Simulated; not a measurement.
# W, a composed functional: a self-consistent calculation at fixed positions

Program: an electronic-structure code (development build), plane waves with its own PAW datasets. The cell is a known structure type with other elements put in, at an estimated volume. It was generated, and needn't be a real material.

## Input

Lengths are in Å, energies in eV and positions fractional. Keys for the starting density, mixing and convergence are left out.

```yaml
crystal:
  lattice:
    - [-1.703428, 1.703428, 1.405274]
    - [1.703428, -1.703428, 1.405274]
    - [1.703428, 1.703428, -1.405274]
  atoms:
    - { symbol: W, position: [0.0, 0.0, 0.0] }
kpoints:
  mp_grid: { grid: [5, 5, 5], shift: [0, 0, 0] }
magnetization:
  spin_polarized: false
scf:
  occupations: { method: fermi_dirac, width: 0.0473 }
hamiltonian:
  pseudopotentials: { kind: paw }
  xc:
    exchange: pbe
    correlation: pbe
    exx: { coeff: 0.467, omega: 0.139 }
basis:
  ecutwfc: 420
```

## Result

The hybrid ran on the mesh above. Its free energy and density were then corrected to a 8×8×7 mesh, by adding the change that a PBE run showed between the two meshes.

- Free energy: -10386.1608 eV per cell, -10386.1608 eV per atom (its zero depends on the PAW datasets)
- Valence electrons: 14
- k-points at the start of the run: 18
- Spin: not polarised

Electrons near each atom are the smooth valence density's integral over a sphere (radii in Å: W 1.40). The spheres may overlap, only waves up to 11 Å⁻¹ are summed, and the values aren't ionic charges.

| Atom | Electrons |
|---|---|
| W 1 | 12.56 |

Long-wave Fourier components of the smooth valence density, as its integral over the cell times exp(-iG·r), in electrons:

| h k l | d, Å | Re | Im |
|---|---|---|---|
| 0 0 1 | 2.409 | 5.37 | 0.00 |
| 1 -1 0 | 2.409 | 5.35 | 0.00 |
| 0 1 0 | 2.168 | 4.41 | 0.00 |
| 0 1 -1 | 2.168 | 4.41 | 0.00 |
| 1 0 0 | 2.168 | 4.41 | 0.00 |
| 1 0 -1 | 2.168 | 4.41 | 0.00 |
| 1 -1 1 | 1.703 | 2.61 | 0.00 |
| 1 -1 -1 | 1.703 | 2.61 | 0.00 |
| 1 1 -1 | 1.405 | 1.42 | 0.00 |
| 0 1 1 | 1.339 | 1.22 | 0.00 |
| 0 1 -2 | 1.339 | 1.22 | 0.00 |
| 1 0 1 | 1.339 | 1.22 | 0.00 |
| 1 0 -2 | 1.339 | 1.22 | 0.00 |
| 1 -2 0 | 1.339 | 1.21 | 0.00 |

This state isn't known to be the ground state.
